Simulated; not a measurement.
# In2Nb2Ga8, r2SCAN: a self-consistent calculation at fixed positions

Program: an electronic-structure code (development build), plane waves with its own PAW datasets. The cell is a known structure type with other elements put in, at an estimated volume. It was generated, and needn't be a real material.

## Input

Lengths are in Å, energies in eV and positions fractional. Keys for the starting density, mixing and convergence are left out.

```yaml
crystal:
  lattice:
    - [5.994886, 0.0, 0.0]
    - [0.0, 6.725484, 0.0]
    - [-0.111134, 0.0, 5.634261]
  atoms:
    - { symbol: In, position: [0.25, 0.3175, 0.5] }
    - { symbol: In, position: [0.75, 0.6825, 0.5] }
    - { symbol: Nb, position: [0.25, 0.8221, 0.0] }
    - { symbol: Nb, position: [0.75, 0.1779, 0.0] }
    - { symbol: Ga, position: [0.901, 0.382, 0.26] }
    - { symbol: Ga, position: [0.599, 0.382, 0.74] }
    - { symbol: Ga, position: [0.099, 0.618, 0.74] }
    - { symbol: Ga, position: [0.401, 0.618, 0.26] }
    - { symbol: Ga, position: [0.438, 0.102, 0.217] }
    - { symbol: Ga, position: [0.062, 0.102, 0.783] }
    - { symbol: Ga, position: [0.562, 0.898, 0.783] }
    - { symbol: Ga, position: [0.938, 0.898, 0.217] }
kpoints:
  mp_grid: { grid: [3, 3, 3], shift: [0.0, 0.0, 0.5] }
magnetization:
  spin_polarized: false
scf:
  occupations: { method: fermi_dirac, width: 0.1451 }
  lower_state_search: "off"
hamiltonian:
  pseudopotentials: { kind: paw }
  xc: r2scan
basis:
  ecutwfc: 500
```

## Result

- Free energy: -50659.5801 eV per cell, -4221.6317 eV per atom (its zero depends on the PAW datasets)
- Energy extrapolated to zero smearing: -50659.3332 eV per cell
- Valence electrons: 156
- k-points at the start of the run: 10
- Spin: not polarised

Electrons near each atom are the smooth valence density's integral over a sphere (radii in Å: In 1.40, Nb 1.40, Ga 1.40). The spheres may overlap, only waves up to 11 Å⁻¹ are summed, and the values aren't ionic charges.

| Atom | Electrons |
|---|---|
| In 1 | 11.96 |
| In 2 | 11.96 |
| Nb 3 | 12.26 |
| Nb 4 | 12.26 |
| Ga 5 | 12.40 |
| Ga 6 | 12.40 |
| Ga 7 | 12.40 |
| Ga 8 | 12.40 |
| Ga 9 | 12.37 |
| Ga 10 | 12.37 |
| Ga 11 | 12.37 |
| Ga 12 | 12.37 |

Long-wave Fourier components of the smooth valence density, as its integral over the cell times exp(-iG·r), in electrons:

| h k l | d, Å | Re | Im |
|---|---|---|---|
| 0 1 0 | 6.726 | 3.56 | 0.00 |
| 0 0 1 | 5.634 | 6.33 | 0.00 |
| 1 1 0 | 4.475 | 6.50 | 0.00 |
| 1 -1 0 | 4.475 | -6.50 | 0.00 |
| 0 1 1 | 4.319 | 25.2 | 0.00 |
| 0 1 -1 | 4.319 | 25.2 | 0.00 |
| 1 1 -1 | 3.529 | 27.7 | 0.00 |
| 1 -1 -1 | 3.529 | -27.7 | 0.00 |
| 1 1 1 | 3.479 | 26.8 | 0.00 |
| 1 -1 1 | 3.479 | -26.8 | 0.00 |
| 0 2 0 | 3.363 | -6.26 | 0.00 |
| 2 0 0 | 2.997 | 8.39 | 0.00 |
| 1 2 0 | 2.933 | -12.1 | 0.00 |
| 1 -2 0 | 2.933 | 12.1 | 0.00 |

This state isn't known to be the ground state.
